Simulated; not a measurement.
# Y2Se2, HSE06: a self-consistent calculation at fixed positions

Program: an electronic-structure code (development build), plane waves with its own PAW datasets. The cell is a known structure type with other elements put in, then strained and with its atoms displaced. It was generated, and needn't be a real material.

## Input

Lengths are in Å, energies in eV and positions fractional. Keys for the starting density, mixing and convergence are left out.

```yaml
crystal:
  lattice:
    - [1.903527, 3.315273, -0.03659]
    - [-1.988825, 3.36452, -0.111541]
    - [0.13099, -0.149468, 6.497096]
  atoms:
    - { symbol: "Y", position: [0.988978, 0.985644, 0.990678] }
    - { symbol: "Y", position: [0.003259, 0.986927, 0.494201] }
    - { symbol: Se, position: [0.342957, 0.348987, 0.243774] }
    - { symbol: Se, position: [0.678071, 0.674442, 0.736326] }
kpoints:
  mp_grid: { grid: [4, 3, 2], shift: [0, 0, 0] }
magnetization:
  spin_polarized: false
scf:
  occupations: { method: fermi_dirac }
hamiltonian:
  pseudopotentials: { kind: paw }
  xc: hse06
basis:
  ecutwfc: 420
```

## Result

The hybrid ran on the mesh above. Its free energy and density were then corrected to a 5×5×3 mesh, by adding the change that a PBE run showed between the two meshes.

- Free energy: -18649.7685 eV per cell, -4662.4421 eV per atom (its zero depends on the PAW datasets)
- Valence electrons: 54
- k-points at the start of the run: 14
- Spin: not polarised

Electrons near each atom are the smooth valence density's integral over a sphere (radii in Å: Y 1.40, Se 1.40). The spheres may overlap, only waves up to 11 Å⁻¹ are summed, and the values aren't ionic charges.

| Atom | Electrons |
|---|---|
| Y 1 | 9.12 |
| Y 2 | 9.15 |
| Se 3 | 15.39 |
| Se 4 | 15.42 |

Long-wave Fourier components of the smooth valence density, as its integral over the cell times exp(-iG·r), in electrons:

| h k l | d, Å | Re | Im |
|---|---|---|---|
| 0 0 1 | 6.489 | -0.69 | 0.15 |
| 0 1 0 | 3.396 | -0.17 | 1.97 |
| 1 1 0 | 3.337 | 0.67 | 2.92 |
| 1 0 0 | 3.325 | 0.36 | 1.06 |
| 0 0 2 | 3.244 | -11.5 | -1.80 |
| 0 1 -1 | 3.081 | 19.1 | -2.70 |
| 1 1 -1 | 3.022 | -18.6 | 4.23 |
| 1 0 1 | 2.973 | -18.7 | 0.66 |
| 1 0 -1 | 2.946 | 18.9 | -2.08 |
| 0 1 1 | 2.942 | -18.2 | 0.37 |
| 1 1 1 | 2.915 | 18.8 | -0.87 |
| 0 1 -2 | 2.415 | 16.5 | -1.84 |
| 1 1 -2 | 2.379 | 16.9 | -2.39 |
| 1 0 2 | 2.335 | 17.0 | 1.45 |

This state isn't known to be the ground state.
